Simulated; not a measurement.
# Sc3OsC3, a composed functional: a self-consistent calculation at fixed positions

Program: an electronic-structure code (development build), plane waves with its own PAW datasets. The cell is a crystal's, with a point defect. It was generated, and needn't be a real material.

## Input

Lengths are in Å, energies in eV and positions fractional. Keys for the starting density, mixing and convergence are left out.

```yaml
crystal:
  lattice:
    - [0.032596, 4.439885, 0.001373]
    - [3.236172, 0.024211, -0.007453]
    - [1.648224, 2.230153, -5.980549]
  atoms:
    - { symbol: Sc, position: [0.495549, 0.003237, 0.013046] }
    - { symbol: Sc, position: [0.198746, 0.188802, 0.621464] }
    - { symbol: Sc, position: [0.8056, 0.816795, 0.369578] }
    - { symbol: Os, position: [0.996092, 0.488467, 0.000839] }
    - { symbol: C, position: [0.532419, 0.354537, 0.262689] }
    - { symbol: C, position: [0.224687, 0.367079, 0.260375] }
    - { symbol: C, position: [0.470039, 0.627216, 0.740186] }
kpoints:
  mp_grid: { grid: [3, 4, 2], shift: [0, 0, 0] }
magnetization:
  spin_polarized: false
scf:
  occupations: { method: gaussian, width: 0.0146 }
hamiltonian:
  pseudopotentials: { kind: paw }
  xc: { exchange: pbesol, correlation: pbesol, exx: { coeff: 0.381 } }
basis:
  ecutwfc: 420
```

## Result

The hybrid ran on the mesh above. Its free energy and density were then corrected to a 4×6×3 mesh, by adding the change that a PBEsol run showed between the two meshes.

- Free energy: -18422.0436 eV per cell, -2631.7205 eV per atom (its zero depends on the PAW datasets)
- Valence electrons: 61
- k-points at the start of the run: 14
- Spin: not polarised

Electrons near each atom are the smooth valence density's integral over a sphere (radii in Å: Sc 1.40, Os 1.40, C 1.06). The spheres may overlap, only waves up to 11 Å⁻¹ are summed, and the values aren't ionic charges.

| Atom | Electrons |
|---|---|
| Sc 1 | 10.09 |
| Sc 2 | 9.90 |
| Sc 3 | 9.94 |
| Os 4 | 15.22 |
| C 5 | 4.43 |
| C 6 | 4.34 |
| C 7 | 3.72 |

Long-wave Fourier components of the smooth valence density, as its integral over the cell times exp(-iG·r), in electrons:

| h k l | d, Å | Re | Im |
|---|---|---|---|
| 0 0 1 | 5.978 | 9.28 | -4.60 |
| 1 0 0 | 4.163 | 3.42 | -2.92 |
| 1 0 1 | 4.161 | 9.59 | 0.29 |
| 0 1 1 | 3.127 | -3.17 | 0.42 |
| 0 1 0 | 3.120 | -2.62 | -3.04 |
| 0 0 2 | 2.989 | 8.04 | -0.77 |
| 1 0 -1 | 2.966 | -6.65 | 0.77 |
| 1 0 2 | 2.965 | -4.71 | 2.80 |
| 1 1 1 | 2.634 | 1.39 | 1.37 |
| 1 -1 0 | 2.597 | 1.10 | 1.53 |
| 0 1 2 | 2.518 | -7.46 | -0.56 |
| 0 1 -1 | 2.506 | -7.19 | -0.67 |
| 1 1 2 | 2.413 | -20.4 | -1.31 |
| 1 1 0 | 2.407 | -18.2 | 0.61 |

This state isn't known to be the ground state.
